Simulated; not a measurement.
# As8Zn7H, a composed functional: a self-consistent calculation at fixed positions

Program: an electronic-structure code (development build), plane waves with its own PAW datasets. The cell is a crystal's, with a point defect. It was generated, and needn't be a real material.

## Input

Lengths are in Å, energies in eV and positions fractional. Keys for the starting density, mixing and convergence are left out.

```yaml
crystal:
  lattice:
    - [5.573056, -0.003433, -0.008117]
    - [-0.004414, 7.29261, 0.064124]
    - [-0.01084, 0.066614, 7.5766]
  atoms:
    - { symbol: As, position: [0.121907, 0.084466, 0.109076] }
    - { symbol: As, position: [0.341362, 0.921423, 0.608546] }
    - { symbol: As, position: [0.619961, 0.411476, 0.884772] }
    - { symbol: As, position: [0.890299, 0.554315, 0.431432] }
    - { symbol: As, position: [0.870029, 0.943537, 0.869743] }
    - { symbol: As, position: [0.595344, 0.077398, 0.382657] }
    - { symbol: As, position: [0.343184, 0.570648, 0.09371] }
    - { symbol: As, position: [0.121855, 0.395766, 0.623674] }
    - { symbol: Zn, position: [0.506299, 0.623093, 0.662116] }
    - { symbol: Zn, position: [0.885475, 0.416681, 0.13151] }
    - { symbol: H, position: [0.056517, 0.861094, 0.368744] }
    - { symbol: Zn, position: [0.417339, 0.150726, 0.881987] }
    - { symbol: Zn, position: [0.482082, 0.357206, 0.357459] }
    - { symbol: Zn, position: [0.075215, 0.603263, 0.860434] }
    - { symbol: Zn, position: [0.97943, 0.156503, 0.61783] }
    - { symbol: Zn, position: [0.530174, 0.842015, 0.181306] }
kpoints:
  mp_grid: { grid: [3, 3, 3], shift: [0.5, 0.5, 0.5] }
magnetization:
  spin_polarized: false
scf:
  occupations: { method: fermi_dirac }
  lower_state_search: "off"
hamiltonian:
  pseudopotentials: { kind: paw }
  xc: { exchange: { rpbe: 0.88, rpw86: 0.12 }, correlation: lda }
total_charge: -1
basis:
  ecutwfc: 420
```

## Result

- Free energy: -62742.6367 eV per cell, -3921.4148 eV per atom (its zero depends on the PAW datasets)
- Energy extrapolated to zero smearing: -62742.6139 eV per cell
- Valence electrons: 206
- k-points at the start of the run: 14
- Spin: not polarised

Electrons near each atom are the smooth valence density's integral over a sphere (radii in Å: As 1.40, Zn 1.40, H 0.66). The spheres may overlap, only waves up to 11 Å⁻¹ are summed, and the values aren't ionic charges.

| Atom | Electrons |
|---|---|
| As 1 | 14.04 |
| As 2 | 14.11 |
| As 3 | 14.41 |
| As 4 | 14.21 |
| As 5 | 14.06 |
| As 6 | 14.37 |
| As 7 | 14.29 |
| As 8 | 14.90 |
| Zn 9 | 11.37 |
| Zn 10 | 11.35 |
| H 11 | 0.52 |
| Zn 12 | 11.50 |
| Zn 13 | 11.48 |
| Zn 14 | 11.44 |
| Zn 15 | 11.95 |
| Zn 16 | 11.28 |

Long-wave Fourier components of the smooth valence density, as its integral over the cell times exp(-iG·r), in electrons:

| h k l | d, Å | Re | Im |
|---|---|---|---|
| 0 0 1 | 7.576 | 4.51 | 11.6 |
| 0 1 0 | 7.292 | -12.8 | -15.3 |
| 1 0 0 | 5.573 | -8.63 | -6.67 |
| 0 1 1 | 5.300 | -2.83 | 3.82 |
| 0 1 -1 | 5.208 | 0.56 | 4.22 |
| 1 0 -1 | 4.495 | -6.39 | -15.4 |
| 1 0 1 | 4.483 | 10.1 | 10.5 |
| 1 -1 0 | 4.430 | -8.44 | 3.34 |
| 1 1 0 | 4.425 | -3.88 | -10.1 |
| 1 -1 -1 | 3.846 | 18.9 | -13.4 |
| 1 1 1 | 3.835 | 16.4 | 16.2 |
| 1 1 -1 | 3.807 | 22.6 | 1.62 |
| 1 -1 1 | 3.803 | 14.5 | 6.14 |
| 0 0 2 | 3.788 | 5.26 | -7.18 |

This state isn't known to be the ground state.
